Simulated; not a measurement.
# Hf2V4, PBE: a self-consistent calculation at fixed positions

Program: an electronic-structure code (development build), plane waves with its own PAW datasets. The cell matches entry 1537905 of the Crystallography Open Database, at 1.026 times its volume per atom.

## Input

Lengths are in Å, energies in eV and positions fractional. Keys for the starting density, mixing and convergence are left out.

```yaml
crystal:
  lattice:
    - [0.0, 3.737614, 3.737614]
    - [3.737614, 0.0, 3.737614]
    - [3.737614, 3.737614, 0.0]
  atoms:
    - { symbol: Hf, position: [0.0, 0.0, 0.0] }
    - { symbol: Hf, position: [0.25, 0.25, 0.25] }
    - { symbol: V, position: [0.625, 0.625, 0.625] }
    - { symbol: V, position: [0.125, 0.625, 0.625] }
    - { symbol: V, position: [0.625, 0.625, 0.125] }
    - { symbol: V, position: [0.625, 0.125, 0.625] }
kpoints:
  mp_grid: { grid: [4, 4, 4], shift: [0.0, 0.0, 0.0] }
magnetization:
  spin_polarized: false
scf:
  occupations: { method: fermi_dirac }
  lower_state_search: "off"
hamiltonian:
  pseudopotentials: { kind: paw }
  xc: pbe
basis:
  ecutwfc: 420
```

## Result

- Free energy: -43092.2458 eV per cell, -7182.0410 eV per atom (its zero depends on the PAW datasets)
- Energy extrapolated to zero smearing: -43092.0001 eV per cell
- Valence electrons: 104
- k-points at the start of the run: 8
- Spin: not polarised

Electrons near each atom are the smooth valence density's integral over a sphere (radii in Å: Hf 1.40, V 1.40). The spheres may overlap, only waves up to 11 Å⁻¹ are summed, and the values aren't ionic charges.

| Atom | Electrons |
|---|---|
| Hf 1 | 23.92 |
| Hf 2 | 23.92 |
| V 3 | 12.31 |
| V 4 | 12.31 |
| V 5 | 12.31 |
| V 6 | 12.31 |

Long-wave Fourier components of the smooth valence density, as its integral over the cell times exp(-iG·r), in electrons:

| h k l | d, Å | Re | Im |
|---|---|---|---|
| 0 0 1 | 4.316 | 6.41 | -6.41 |
| 0 1 0 | 4.316 | 6.41 | -6.41 |
| 1 0 0 | 4.316 | 6.41 | -6.41 |
| 1 1 1 | 4.316 | 6.41 | 6.41 |
| 1 1 2 | 2.643 | 31.7 | 0.00 |
| 1 -1 0 | 2.643 | 31.7 | 0.00 |
| 0 1 -1 | 2.643 | 31.7 | 0.00 |
| 1 0 -1 | 2.643 | 31.7 | 0.00 |
| 1 2 1 | 2.643 | 31.7 | 0.00 |
| 2 1 1 | 2.643 | 31.7 | 0.00 |
| 0 1 2 | 2.254 | 22.9 | 22.9 |
| 0 2 1 | 2.254 | 22.9 | 22.9 |
| 1 0 2 | 2.254 | 22.9 | 22.9 |
| 1 2 2 | 2.254 | 22.9 | -22.9 |

This state isn't known to be the ground state.
